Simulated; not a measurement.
# Au2Se4Cu2, RPBE: a self-consistent calculation at fixed positions

Program: an electronic-structure code (development build), plane waves with its own PAW datasets. The cell is a known structure type with other elements put in, at an estimated volume. It was generated, and needn't be a real material.

## Input

Lengths are in Å, energies in eV and positions fractional. Keys for the starting density, mixing and convergence are left out.

```yaml
crystal:
  lattice:
    - [0.0, 5.643093, 0.0]
    - [5.643093, 0.0, 0.0]
    - [2.821546, 2.821546, -5.648644]
  atoms:
    - { symbol: Au, position: [0.5, 0.5, 0.0] }
    - { symbol: Au, position: [0.25, 0.75, 0.5] }
    - { symbol: Se, position: [0.375, 0.315, 0.75] }
    - { symbol: Se, position: [0.685, 0.125, 0.25] }
    - { symbol: Se, position: [0.875, 0.935, 0.75] }
    - { symbol: Se, position: [0.065, 0.625, 0.25] }
    - { symbol: Cu, position: [0.0, 0.0, 0.0] }
    - { symbol: Cu, position: [0.75, 0.25, 0.5] }
kpoints:
  mp_grid: { grid: [4, 4, 3], shift: [0.0, 0.0, 0.0] }
magnetization:
  spin_polarized: false
scf:
  occupations: { method: fermi_dirac }
  lower_state_search: "off"
hamiltonian:
  pseudopotentials: { kind: paw }
  xc: rpbe
total_charge: -1
basis:
  ecutwfc: 420
```

## Result

- Free energy: -61477.8992 eV per cell, -7684.7374 eV per atom (its zero depends on the PAW datasets)
- Energy extrapolated to zero smearing: -61477.8118 eV per cell
- Valence electrons: 141
- k-points at the start of the run: 17
- Spin: not polarised

Electrons near each atom are the smooth valence density's integral over a sphere (radii in Å: Au 1.40, Se 1.40, Cu 1.40). The spheres may overlap, only waves up to 11 Å⁻¹ are summed, and the values aren't ionic charges.

| Atom | Electrons |
|---|---|
| Au 1 | 17.77 |
| Au 2 | 17.77 |
| Se 3 | 15.21 |
| Se 4 | 15.21 |
| Se 5 | 15.21 |
| Se 6 | 15.21 |
| Cu 7 | 19.08 |
| Cu 8 | 19.08 |

Long-wave Fourier components of the smooth valence density, as its integral over the cell times exp(-iG·r), in electrons:

| h k l | d, Å | Re | Im |
|---|---|---|---|
| 0 1 1 | 5.048 | 8.39 | 8.39 |
| 1 0 1 | 5.048 | 8.39 | -8.39 |
| 0 1 0 | 5.048 | 8.39 | -8.39 |
| 1 0 0 | 5.048 | 8.39 | 8.39 |
| 1 -1 1 | 3.259 | 55.2 | 42.4 |
| 1 -1 -1 | 3.259 | 55.2 | -42.4 |
| 1 1 2 | 3.259 | 55.2 | -42.4 |
| 1 1 0 | 3.259 | 55.2 | 42.4 |
| 0 1 2 | 3.132 | -3.15 | 3.15 |
| 1 0 2 | 3.132 | -3.15 | -3.15 |
| 0 1 -1 | 3.132 | -3.15 | -3.15 |
| 1 0 -1 | 3.132 | -3.15 | 3.15 |
| 0 0 2 | 2.824 | 8.75 | 0.00 |
| 0 2 1 | 2.821 | 14.3 | 0.00 |

This state isn't known to be the ground state.
